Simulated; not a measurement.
# VF6Cs2Tl, PBE: a self-consistent calculation at fixed positions

Program: an electronic-structure code (development build), plane waves with its own PAW datasets. The cell matches entry 1534151 of the Crystallography Open Database, at 1.001 times its volume per atom.

## Input

Lengths are in Å, energies in eV and positions fractional. Keys for the starting density, mixing and convergence are left out.

```yaml
crystal:
  lattice:
    - [0.0, 4.618808, 4.618808]
    - [4.618808, 0.0, 4.618808]
    - [4.618808, 4.618808, 0.0]
  atoms:
    - { symbol: V, position: [0.0, 0.0, 0.0] }
    - { symbol: F, position: [0.79, 0.21, 0.21] }
    - { symbol: F, position: [0.21, 0.79, 0.21] }
    - { symbol: F, position: [0.21, 0.79, 0.79] }
    - { symbol: F, position: [0.79, 0.21, 0.79] }
    - { symbol: F, position: [0.21, 0.21, 0.79] }
    - { symbol: F, position: [0.79, 0.79, 0.21] }
    - { symbol: Cs, position: [0.25, 0.25, 0.25] }
    - { symbol: Cs, position: [0.75, 0.75, 0.75] }
    - { symbol: Tl, position: [0.5, 0.5, 0.5] }
kpoints:
  mp_grid: { grid: [4, 4, 4], shift: [0.0, 0.0, 0.0] }
magnetization:
  spin_polarized: false
scf:
  occupations: { method: fermi_dirac }
  lower_state_search: "off"
hamiltonian:
  pseudopotentials: { kind: paw }
  xc: pbe
total_charge: 2
basis:
  ecutwfc: 420
```

## Result

- Free energy: -30568.9651 eV per cell, -3056.8965 eV per atom (its zero depends on the PAW datasets)
- Energy extrapolated to zero smearing: -30568.9463 eV per cell
- Valence electrons: 84
- k-points at the start of the run: 8
- Spin: not polarised

Electrons near each atom are the smooth valence density's integral over a sphere (radii in Å: V 1.40, F 0.96, Cs 1.40, Tl 1.40). The spheres may overlap, only waves up to 11 Å⁻¹ are summed, and the values aren't ionic charges.

| Atom | Electrons |
|---|---|
| V 1 | 12.63 |
| F 2 | 6.60 |
| F 3 | 6.60 |
| F 4 | 6.60 |
| F 5 | 6.60 |
| F 6 | 6.60 |
| F 7 | 6.60 |
| Cs 8 | 6.64 |
| Cs 9 | 6.64 |
| Tl 10 | 11.04 |

Long-wave Fourier components of the smooth valence density, as its integral over the cell times exp(-iG·r), in electrons:

| h k l | d, Å | Re | Im |
|---|---|---|---|
| 0 0 1 | 5.333 | 10.1 | 0.00 |
| 0 1 0 | 5.333 | 10.1 | 0.00 |
| 1 0 0 | 5.333 | 10.1 | 0.00 |
| 1 1 1 | 5.333 | 10.1 | 0.00 |
| 0 1 1 | 4.619 | 22.9 | 0.00 |
| 1 0 1 | 4.619 | 22.9 | 0.00 |
| 1 1 0 | 4.619 | 22.9 | 0.00 |
| 0 1 -1 | 3.266 | 14.4 | 0.00 |
| 1 0 -1 | 3.266 | 14.4 | 0.00 |
| 1 1 2 | 3.266 | 14.4 | 0.00 |
| 1 -1 0 | 3.266 | 14.4 | 0.00 |
| 1 2 1 | 3.266 | 14.4 | 0.00 |
| 2 1 1 | 3.266 | 14.4 | 0.00 |
| 0 1 2 | 2.785 | -0.81 | 0.00 |

This state isn't known to be the ground state.
